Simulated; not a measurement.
# PBO4, PBE: a self-consistent calculation at fixed positions

Program: an electronic-structure code (development build), plane waves with its own PAW datasets. The cell is strained, with displaced atoms. It was generated, and needn't be a real material.

## Input

Lengths are in Å, energies in eV and positions fractional. Keys for the starting density, mixing and convergence are left out.

```yaml
crystal:
  lattice:
    - [0.023801, 4.340706, -0.040868]
    - [4.296533, 0.023801, 0.019467]
    - [2.145248, 2.213575, -3.295731]
  atoms:
    - { symbol: P, position: [0.029474, 0.006727, 0.976984] }
    - { symbol: B, position: [0.75965, 0.282017, 0.45992] }
    - { symbol: O, position: [0.430519, 0.297409, 0.6835] }
    - { symbol: O, position: [0.758048, 0.160883, 0.212059] }
    - { symbol: O, position: [0.904872, 0.024376, 0.745899] }
    - { symbol: O, position: [0.987064, 0.62458, 0.269632] }
kpoints:
  mp_grid: { grid: [5, 5, 6], shift: [0.5, 0.5, 0.0] }
magnetization:
  spin_polarized: false
scf:
  occupations: { method: fermi_dirac }
  lower_state_search: "off"
hamiltonian:
  pseudopotentials: { kind: paw }
  xc: pbe
basis:
  ecutwfc: 420
```

## Result

- Free energy: -3182.9154 eV per cell, -530.4859 eV per atom (its zero depends on the PAW datasets)
- Energy extrapolated to zero smearing: -3182.9154 eV per cell
- Valence electrons: 32
- k-points at the start of the run: 76
- Spin: not polarised

Electrons near each atom are the smooth valence density's integral over a sphere (radii in Å: P 1.39, B 1.15, O 0.95). The spheres may overlap, only waves up to 11 Å⁻¹ are summed, and the values aren't ionic charges.

| Atom | Electrons |
|---|---|
| P 1 | 10.90 |
| B 2 | 5.74 |
| O 3 | 6.15 |
| O 4 | 6.07 |
| O 5 | 6.17 |
| O 6 | 6.19 |

Long-wave Fourier components of the smooth valence density, as its integral over the cell times exp(-iG·r), in electrons:

| h k l | d, Å | Re | Im |
|---|---|---|---|
| 1 0 1 | 3.653 | 7.95 | -4.69 |
| 0 1 0 | 3.611 | 4.37 | -7.68 |
| 1 0 0 | 3.590 | 6.92 | 7.12 |
| 0 1 1 | 3.580 | 7.95 | 6.64 |
| 0 0 1 | 3.284 | -0.94 | -0.25 |
| 1 1 1 | 3.070 | 0.96 | 1.35 |
| 1 -1 0 | 3.036 | 0.14 | -1.51 |
| 1 -1 1 | 2.252 | -0.89 | 12.2 |
| 1 1 2 | 2.251 | 1.18 | -9.32 |
| 1 1 0 | 2.235 | 4.33 | 8.86 |
| 1 -1 -1 | 2.208 | 0.46 | -8.20 |
| 2 0 1 | 2.170 | -5.61 | 2.18 |
| 0 2 1 | 2.148 | -5.17 | 0.99 |
| 1 0 2 | 1.970 | -3.27 | -0.73 |

This state isn't known to be the ground state.
